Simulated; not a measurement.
# F3RbGe, PBE: a self-consistent calculation at fixed positions

Program: an electronic-structure code (development build), plane waves with its own PAW datasets. The cell is a known structure type with other elements put in, at an estimated volume. It was generated, and needn't be a real material.

## Input

Lengths are in Å, energies in eV and positions fractional. Keys for the starting density, mixing and convergence are left out.

```yaml
crystal:
  lattice:
    - [3.3093, 1.910622, 2.800524]
    - [-3.3093, 1.910622, 2.800524]
    - [0.0, -3.821252, 2.800524]
  atoms:
    - { symbol: F, position: [0.50693, 0.99874, 0.50693] }
    - { symbol: F, position: [0.50693, 0.50693, 0.99874] }
    - { symbol: F, position: [0.99874, 0.50693, 0.50693] }
    - { symbol: Rb, position: [0.01, 0.01, 0.01] }
    - { symbol: Ge, position: [0.53943, 0.53943, 0.53943] }
kpoints:
  mp_grid: { grid: [4, 4, 4], shift: [0.0, 0.0, 0.0] }
magnetization:
  spin_polarized: false
scf:
  occupations: { method: tetrahedron }
  lower_state_search: "off"
hamiltonian:
  pseudopotentials: { kind: paw }
  xc: pbe
basis:
  ecutwfc: 420
```

## Result

- Free energy: -9990.5785 eV per cell, -1998.1157 eV per atom (its zero depends on the PAW datasets)
- Valence electrons: 44
- k-points at the start of the run: 13
- Spin: not polarised

Electrons near each atom are the smooth valence density's integral over a sphere (radii in Å: F 0.96, Rb 1.40, Ge 1.40). The spheres may overlap, only waves up to 11 Å⁻¹ are summed, and the values aren't ionic charges.

| Atom | Electrons |
|---|---|
| F 1 | 6.64 |
| F 2 | 6.64 |
| F 3 | 6.64 |
| Rb 4 | 7.42 |
| Ge 5 | 12.34 |

Long-wave Fourier components of the smooth valence density, as its integral over the cell times exp(-iG·r), in electrons:

| h k l | d, Å | Re | Im |
|---|---|---|---|
| 0 0 1 | 4.735 | -11.4 | 3.00 |
| 0 1 0 | 4.735 | -11.4 | 3.00 |
| 1 0 0 | 4.735 | -11.4 | 3.00 |
| 1 1 0 | 3.388 | 7.79 | -5.45 |
| 0 1 1 | 3.388 | 7.79 | -5.45 |
| 1 0 1 | 3.388 | 7.79 | -5.45 |
| 0 1 -1 | 3.309 | 8.88 | 0.00 |
| 1 0 -1 | 3.309 | 8.88 | 0.00 |
| 1 -1 0 | 3.309 | 8.88 | 0.00 |
| 1 1 1 | 2.800 | 12.8 | 4.21 |
| 1 1 -1 | 2.712 | 10.4 | 1.56 |
| 1 -1 1 | 2.712 | 10.4 | 1.56 |
| 1 -1 -1 | 2.712 | 10.4 | -1.56 |
| 0 0 2 | 2.368 | 24.2 | -4.99 |

This state isn't known to be the ground state.
